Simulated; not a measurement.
# MgSnLi2, a composed functional: a self-consistent calculation at fixed positions

Program: an electronic-structure code (development build), plane waves with its own PAW datasets. The cell is a known structure type with other elements put in, at an estimated volume. It was generated, and needn't be a real material.

## Input

Lengths are in Å, energies in eV and positions fractional. Keys for the starting density, mixing and convergence are left out.

```yaml
crystal:
  lattice:
    - [0.0, 3.286739, 3.286739]
    - [3.286739, 0.0, 3.286739]
    - [3.286739, 3.286739, 0.0]
  atoms:
    - { symbol: Mg, position: [0.0, 0.0, 0.0] }
    - { symbol: Sn, position: [0.5, 0.5, 0.5] }
    - { symbol: Li, position: [0.25, 0.25, 0.25] }
    - { symbol: Li, position: [0.75, 0.75, 0.75] }
kpoints:
  mp_grid: { grid: [5, 5, 5], shift: [0.0, 0.0, 0.0] }
magnetization:
  spin_polarized: false
scf:
  occupations: { method: fermi_dirac }
  lower_state_search: "off"
hamiltonian:
  pseudopotentials: { kind: paw }
  xc:
    exchange: { pbe: { weight: 1.0, kappa: 0.701, mu: 0.2438 } }
    correlation: pbe
basis:
  ecutwfc: 420
```

## Result

- Free energy: -8378.8481 eV per cell, -2094.7120 eV per atom (its zero depends on the PAW datasets)
- Energy extrapolated to zero smearing: -8378.8258 eV per cell
- Valence electrons: 30
- k-points at the start of the run: 10
- Spin: not polarised

Electrons near each atom are the smooth valence density's integral over a sphere (radii in Å: Mg 1.40, Sn 1.40, Li 1.40). The spheres may overlap, only waves up to 11 Å⁻¹ are summed, and the values aren't ionic charges.

| Atom | Electrons |
|---|---|
| Mg 1 | 8.87 |
| Sn 2 | 12.32 |
| Li 3 | 2.83 |
| Li 4 | 2.83 |

Long-wave Fourier components of the smooth valence density, as its integral over the cell times exp(-iG·r), in electrons:

| h k l | d, Å | Re | Im |
|---|---|---|---|
| 0 0 1 | 3.795 | -2.02 | 0.00 |
| 0 1 0 | 3.795 | -2.02 | 0.00 |
| 1 0 0 | 3.795 | -2.02 | 0.00 |
| 1 1 1 | 3.795 | -2.02 | 0.00 |
| 0 1 1 | 3.287 | 12.2 | 0.00 |
| 1 0 1 | 3.287 | 12.2 | 0.00 |
| 1 1 0 | 3.287 | 12.2 | 0.00 |
| 0 1 -1 | 2.324 | 15.7 | 0.00 |
| 1 0 -1 | 2.324 | 15.7 | 0.00 |
| 1 1 2 | 2.324 | 15.7 | 0.00 |
| 1 2 1 | 2.324 | 15.7 | 0.00 |
| 1 -1 0 | 2.324 | 15.7 | 0.00 |
| 2 1 1 | 2.324 | 15.7 | 0.00 |
| 0 1 2 | 1.982 | 0.64 | 0.00 |

This state isn't known to be the ground state.
